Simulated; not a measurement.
# Sr2NiTe2Cl2, PBE with spin-orbit coupling: a self-consistent calculation at fixed positions

Program: an electronic-structure code (development build), plane waves with its own PAW datasets. The cell is a known structure type with other elements put in, at an estimated volume. It was generated, and needn't be a real material.

## Input

Lengths are in Å, energies in eV and positions fractional. Keys for the starting density, mixing and convergence are left out.

```yaml
crystal:
  lattice:
    - [0.0, 4.42426437, 0.0]
    - [4.42426437, 0.0, 0.0]
    - [2.21213168, 2.21213168, -8.69159171]
  atoms:
    - { symbol: Sr, position: [0.3922, 0.3922, 0.2156] }
    - { symbol: Sr, position: [0.6078, 0.6078, 0.7844] }
    - { symbol: Ni, position: [0.0, 0.0, 0.0], spin: 2, spin_axis: [0.23947, 0.23947, -0.94091] }
    - { symbol: Te, position: [0.5, 0.0, 0.0] }
    - { symbol: Te, position: [0.0, 0.5, 0.0] }
    - { symbol: Cl, position: [0.1832, 0.1832, 0.6336] }
    - { symbol: Cl, position: [0.8168, 0.8168, 0.3664] }
kpoints:
  mp_grid: { grid: [4, 4, 2], shift: [0.5, 0.5, 0.5] }
magnetization:
  noncollinear: true
  spin_orbit: true
scf:
  occupations: { method: fermi_dirac }
hamiltonian:
  pseudopotentials: { kind: paw_fr }
  xc: pbe
basis:
  ecutwfc: 420
```

## Result

- Free energy: -29057.5516 eV per cell, -4151.0788 eV per atom (its zero depends on the PAW datasets)
- Energy extrapolated to zero smearing: -29057.5277 eV per cell
- Valence electrons: 84
- k-points at the start of the run: 10
- Spin: spinor wavefunctions, with every site's spin moment under 0.01 μB

Electrons near each atom are the smooth valence density's integral over a sphere (radii in Å: Sr 1.40, Ni 1.38, Te 1.40, Cl 1.28). The spheres may overlap, only waves up to 11 Å⁻¹ are summed, and the values aren't ionic charges.

| Atom | Electrons |
|---|---|
| Sr 1 | 8.24 |
| Sr 2 | 8.24 |
| Ni 3 | 18.78 |
| Te 4 | 14.82 |
| Te 5 | 14.82 |
| Cl 6 | 6.17 |
| Cl 7 | 6.17 |

Long-wave Fourier components of the smooth valence density, as its integral over the cell times exp(-iG·r), in electrons:

| h k l | d, Å | Re | Im |
|---|---|---|---|
| 0 0 1 | 8.692 | 42.1 | 0.00 |
| 0 0 2 | 4.346 | 27.0 | 0.00 |
| 0 1 0 | 4.288 | 9.60 | 0.00 |
| 1 0 0 | 4.288 | 9.60 | 0.00 |
| 0 1 1 | 4.288 | 9.60 | 0.00 |
| 1 0 1 | 4.288 | 9.60 | 0.00 |
| 0 1 -1 | 3.516 | 11.1 | 0.00 |
| 1 0 -1 | 3.516 | 11.1 | 0.00 |
| 0 1 2 | 3.516 | 11.1 | 0.00 |
| 1 0 2 | 3.516 | 11.1 | 0.00 |
| 1 -1 0 | 3.128 | 11.5 | 0.00 |
| 1 1 1 | 3.128 | 11.5 | 0.00 |
| 1 1 0 | 2.944 | -7.64 | 0.00 |
| 1 -1 1 | 2.944 | -7.64 | 0.00 |

This state isn't known to be the ground state.
